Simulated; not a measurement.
# Ge2CuRh2, BLYP: a self-consistent calculation at fixed positions

Program: an electronic-structure code (development build), plane waves with its own PAW datasets. The cell is a known structure type with other elements put in, at an estimated volume. It was generated, and needn't be a real material.

## Input

Lengths are in Å, energies in eV and positions fractional. Keys for the starting density, mixing and convergence are left out.

```yaml
crystal:
  lattice:
    - [0.0, 3.962358, 0.0]
    - [3.962358, 0.0, 0.0]
    - [1.981179, 1.981179, -4.70331]
  atoms:
    - { symbol: Ge, position: [0.375, 0.375, 0.25] }
    - { symbol: Ge, position: [0.625, 0.625, 0.75] }
    - { symbol: Cu, position: [0.0, 0.0, 0.0] }
    - { symbol: Rh, position: [0.75, 0.25, 0.5] }
    - { symbol: Rh, position: [0.25, 0.75, 0.5] }
kpoints:
  mp_grid: { grid: [5, 5, 4], shift: [0.0, 0.0, 0.5] }
magnetization:
  spin_polarized: false
scf:
  occupations: { method: fermi_dirac }
  lower_state_search: "off"
hamiltonian:
  pseudopotentials: { kind: paw }
  xc: blyp
basis:
  ecutwfc: 420
```

## Result

- Free energy: -28078.0258 eV per cell, -5615.6052 eV per atom (its zero depends on the PAW datasets)
- Energy extrapolated to zero smearing: -28077.9827 eV per cell
- Valence electrons: 81
- k-points at the start of the run: 30
- Spin: not polarised

Electrons near each atom are the smooth valence density's integral over a sphere (radii in Å: Ge 1.40, Cu 1.40, Rh 1.40). The spheres may overlap, only waves up to 11 Å⁻¹ are summed, and the values aren't ionic charges.

| Atom | Electrons |
|---|---|
| Ge 1 | 13.87 |
| Ge 2 | 13.87 |
| Cu 3 | 18.22 |
| Rh 4 | 16.76 |
| Rh 5 | 16.76 |

Long-wave Fourier components of the smooth valence density, as its integral over the cell times exp(-iG·r), in electrons:

| h k l | d, Å | Re | Im |
|---|---|---|---|
| 0 0 1 | 4.703 | -11.0 | 0.00 |
| 0 1 0 | 3.652 | 0.59 | 0.00 |
| 0 1 1 | 3.652 | 0.59 | 0.00 |
| 1 0 0 | 3.652 | 0.59 | 0.00 |
| 1 0 1 | 3.652 | 0.59 | 0.00 |
| 1 1 1 | 2.802 | 12.5 | 0.00 |
| 1 -1 0 | 2.802 | 12.5 | 0.00 |
| 0 1 2 | 2.459 | 25.3 | 0.00 |
| 0 1 -1 | 2.459 | 25.3 | 0.00 |
| 1 0 2 | 2.459 | 25.3 | 0.00 |
| 1 0 -1 | 2.459 | 25.3 | 0.00 |
| 1 1 0 | 2.407 | 30.2 | 0.00 |
| 1 1 2 | 2.407 | 30.2 | 0.00 |
| 1 -1 1 | 2.407 | 30.2 | 0.00 |

This state isn't known to be the ground state.
